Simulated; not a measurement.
# Si2RbO2, PBE: a self-consistent calculation at fixed positions

Program: an electronic-structure code (development build), plane waves with its own PAW datasets. The cell is a known structure type with other elements put in, then strained and with its atoms displaced. It was generated, and needn't be a real material.

## Input

Lengths are in Å, energies in eV and positions fractional. Keys for the starting density, mixing and convergence are left out.

```yaml
crystal:
  lattice:
    - [0.021377, 4.194698, -0.001323]
    - [4.164858, 0.021377, -0.011934]
    - [2.106965, 2.109573, -4.817363]
  atoms:
    - { symbol: Si, position: [0.367644, 0.357573, 0.249662] }
    - { symbol: Si, position: [0.61167, 0.600911, 0.752241] }
    - { symbol: Rb, position: [0.999712, 0.011875, 0.99528] }
    - { symbol: O, position: [0.787901, 0.238175, 0.489949] }
    - { symbol: O, position: [0.257543, 0.734471, 0.511045] }
kpoints:
  mp_grid: { grid: [5, 5, 4], shift: [0.0, 0.5, 0.5] }
magnetization:
  spin_polarized: false
scf:
  occupations: { method: fermi_dirac }
  lower_state_search: "off"
hamiltonian:
  pseudopotentials: { kind: paw }
  xc: pbe
basis:
  ecutwfc: 420
```

## Result

- Free energy: -5669.0956 eV per cell, -1133.8191 eV per atom (its zero depends on the PAW datasets)
- Energy extrapolated to zero smearing: -5669.0518 eV per cell
- Valence electrons: 29
- k-points at the start of the run: 50
- Spin: not polarised

Electrons near each atom are the smooth valence density's integral over a sphere (radii in Å: Si 1.40, Rb 1.40, O 0.95). The spheres may overlap, only waves up to 11 Å⁻¹ are summed, and the values aren't ionic charges.

| Atom | Electrons |
|---|---|
| Si 1 | 2.93 |
| Si 2 | 2.92 |
| Rb 3 | 7.55 |
| O 4 | 5.43 |
| O 5 | 5.43 |

Long-wave Fourier components of the smooth valence density, as its integral over the cell times exp(-iG·r), in electrons:

| h k l | d, Å | Re | Im |
|---|---|---|---|
| 0 0 1 | 4.811 | -4.33 | 0.22 |
| 1 0 1 | 3.846 | 2.65 | 0.10 |
| 1 0 0 | 3.844 | 3.81 | -0.26 |
| 0 1 1 | 3.830 | 2.43 | -0.59 |
| 0 1 0 | 3.814 | 2.77 | -0.74 |
| 1 1 1 | 2.971 | -2.88 | 0.71 |
| 1 -1 0 | 2.940 | -2.67 | 2.16 |
| 1 0 2 | 2.549 | 3.53 | 0.23 |
| 0 1 2 | 2.548 | 4.79 | 0.09 |
| 1 0 -1 | 2.547 | 2.50 | 0.08 |
| 0 1 -1 | 2.534 | 4.32 | -0.22 |
| 1 1 2 | 2.533 | 11.1 | -0.51 |
| 1 1 0 | 2.522 | 11.1 | -0.63 |
| 1 -1 -1 | 2.513 | 10.8 | -1.58 |

This state isn't known to be the ground state.
